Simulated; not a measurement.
# K2Yb2S4, r2SCAN with spin-orbit coupling: a self-consistent calculation at fixed positions

Program: an electronic-structure code (development build), plane waves with its own PAW datasets. The cell is a known structure type with other elements put in, at an estimated volume. It was generated, and needn't be a real material.

## Input

Lengths are in Å, energies in eV and positions fractional. Keys for the starting density, mixing and convergence are left out.

```yaml
crystal:
  lattice:
    - [2.041209, 1.178493, 7.159256]
    - [-2.041209, 3.53548, 0.0]
    - [6.123627, -1.178493, -7.159256]
  atoms:
    - { symbol: K, position: [0.0, 0.0, 0.0] }
    - { symbol: K, position: [0.5, 0.0, 0.5] }
    - { symbol: Yb, position: [0.0, 0.5, 0.5], spin: 1, spin_axis: [0.64498, -0.12413, -0.75405] }
    - { symbol: Yb, position: [0.5, 0.5, 0.0], spin: -1, spin_axis: [0.64498, -0.12413, -0.75405] }
    - { symbol: S, position: [0.4719, 0.76405, 0.76405] }
    - { symbol: S, position: [0.9719, 0.76405, 0.26405] }
    - { symbol: S, position: [0.0281, 0.23595, 0.73595] }
    - { symbol: S, position: [0.5281, 0.23595, 0.23595] }
kpoints:
  mp_grid: { grid: [3, 5, 3], shift: [0.0, 0.0, 0.0] }
magnetization:
  noncollinear: true
  spin_orbit: true
scf:
  occupations: { method: fermi_dirac }
hamiltonian:
  pseudopotentials: { kind: paw_fr }
  xc: r2scan
basis:
  ecutwfc: 500
```

## Result

- Free energy: -34285.5199 eV per cell, -4285.6900 eV per atom (its zero depends on the PAW datasets)
- Energy extrapolated to zero smearing: -34285.4346 eV per cell
- Valence electrons: 90
- k-points at the start of the run: 23
- Spin: spinor wavefunctions
- Total spin moment of the cell: about (0.0, 0.0, 0.0) μB

Electrons near each atom are the smooth valence density's integral over a sphere (radii in Å: K 1.40, Yb 1.40, S 1.32). The spheres may overlap, only waves up to 11 Å⁻¹ are summed, and the values aren't ionic charges. The spin moments are the program's own, under a smooth weight round each atom that overlaps its neighbours', so an atom can show some of a neighbour's spin and they needn't add up to the total.

| Atom | Electrons | Spin moment (x, y, z), μB |
|---|---|---|
| K 1 | 7.87 | 0.00, 0.00, 0.00 |
| K 2 | 7.87 | 0.00, 0.00, 0.00 |
| Yb 3 | 21.83 | 0.39, -0.07, -0.46 |
| Yb 4 | 21.83 | -0.39, 0.07, 0.46 |
| S 5 | 5.37 | -0.01, 0.00, 0.01 |
| S 6 | 5.37 | 0.01, 0.00, -0.01 |
| S 7 | 5.37 | 0.01, 0.00, -0.01 |
| S 8 | 5.37 | -0.01, 0.00, 0.01 |

Long-wave Fourier components of the smooth valence density, as its integral over the cell times exp(-iG·r), in electrons:

| h k l | d, Å | Re | Im |
|---|---|---|---|
| 1 0 -1 | 7.159 | -33.7 | 0.00 |
| 2 0 -2 | 3.580 | 35.3 | 0.00 |
| 0 1 0 | 3.489 | -22.6 | 0.00 |
| 0 1 -2 | 3.489 | -22.6 | 0.00 |
| 1 0 1 | 3.489 | -22.6 | 0.00 |
| 1 1 -1 | 3.358 | 33.1 | 0.00 |
| 0 0 2 | 3.358 | 33.1 | 0.00 |
| 1 -1 1 | 3.358 | 33.1 | 0.00 |
| 1 -1 -1 | 2.953 | 52.1 | 0.00 |
| 1 1 -3 | 2.953 | 52.1 | 0.00 |
| 2 0 0 | 2.953 | 52.1 | 0.00 |
| 2 1 -2 | 2.730 | -17.7 | 0.00 |
| 1 0 -3 | 2.730 | -17.7 | 0.00 |
| 2 -1 0 | 2.730 | -17.7 | 0.00 |

This state isn't known to be the ground state.
